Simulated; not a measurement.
# NNi3, PBE: a self-consistent calculation at fixed positions

Program: an electronic-structure code (development build), plane waves with its own PAW datasets. The cell is a known structure type with other elements put in, then strained and with its atoms displaced. It was generated, and needn't be a real material.

## Input

Lengths are in Å, energies in eV and positions fractional. Keys for the starting density, mixing and convergence are left out.

```yaml
crystal:
  lattice:
    - [3.633176, 0.038497, -0.059563]
    - [0.038497, 3.69038, -0.018514]
    - [-0.059563, -0.018514, 3.607667]
  atoms:
    - { symbol: "N", position: [0.975938, 0.988474, 0.020213] }
    - { symbol: Ni, position: [0.496039, 0.959029, 0.000141] }
    - { symbol: Ni, position: [0.979837, 0.493636, 0.996526] }
    - { symbol: Ni, position: [0.975072, 0.002635, 0.502878] }
kpoints:
  mp_grid: { grid: [5, 5, 5], shift: [0.0, 0.5, 0.0] }
magnetization:
  spin_polarized: false
scf:
  occupations: { method: fermi_dirac }
  lower_state_search: "off"
hamiltonian:
  pseudopotentials: { kind: paw }
  xc: pbe
basis:
  ecutwfc: 420
```

## Result

- Free energy: -17902.0769 eV per cell, -4475.5192 eV per atom (its zero depends on the PAW datasets)
- Energy extrapolated to zero smearing: -17902.0072 eV per cell
- Valence electrons: 59
- k-points at the start of the run: 63
- Spin: not polarised

Electrons near each atom are the smooth valence density's integral over a sphere (radii in Å: N 1.02, Ni 1.38). The spheres may overlap, only waves up to 11 Å⁻¹ are summed, and the values aren't ionic charges.

| Atom | Electrons |
|---|---|
| N 1 | 5.43 |
| Ni 2 | 18.38 |
| Ni 3 | 18.24 |
| Ni 4 | 18.45 |

Long-wave Fourier components of the smooth valence density, as its integral over the cell times exp(-iG·r), in electrons:

| h k l | d, Å | Re | Im |
|---|---|---|---|
| 0 1 0 | 3.690 | 18.0 | 3.21 |
| 1 0 0 | 3.631 | 18.0 | 4.36 |
| 0 0 1 | 3.606 | 18.3 | 0.09 |
| 1 1 0 | 2.615 | -9.24 | -3.18 |
| 1 0 -1 | 2.602 | -9.67 | -0.36 |
| 0 1 -1 | 2.591 | -10.1 | 3.56 |
| 0 1 1 | 2.567 | -10.0 | 2.66 |
| 1 -1 0 | 2.562 | -9.42 | 4.18 |
| 1 0 1 | 2.518 | -9.54 | -0.10 |
| 1 1 -1 | 2.148 | -30.4 | -5.63 |
| 1 -1 -1 | 2.105 | -30.1 | 0.20 |
| 1 1 1 | 2.087 | -29.7 | -6.15 |
| 1 -1 1 | 2.072 | -29.7 | -0.45 |
| 0 2 0 | 1.845 | 29.8 | 5.51 |

This state isn't known to be the ground state.
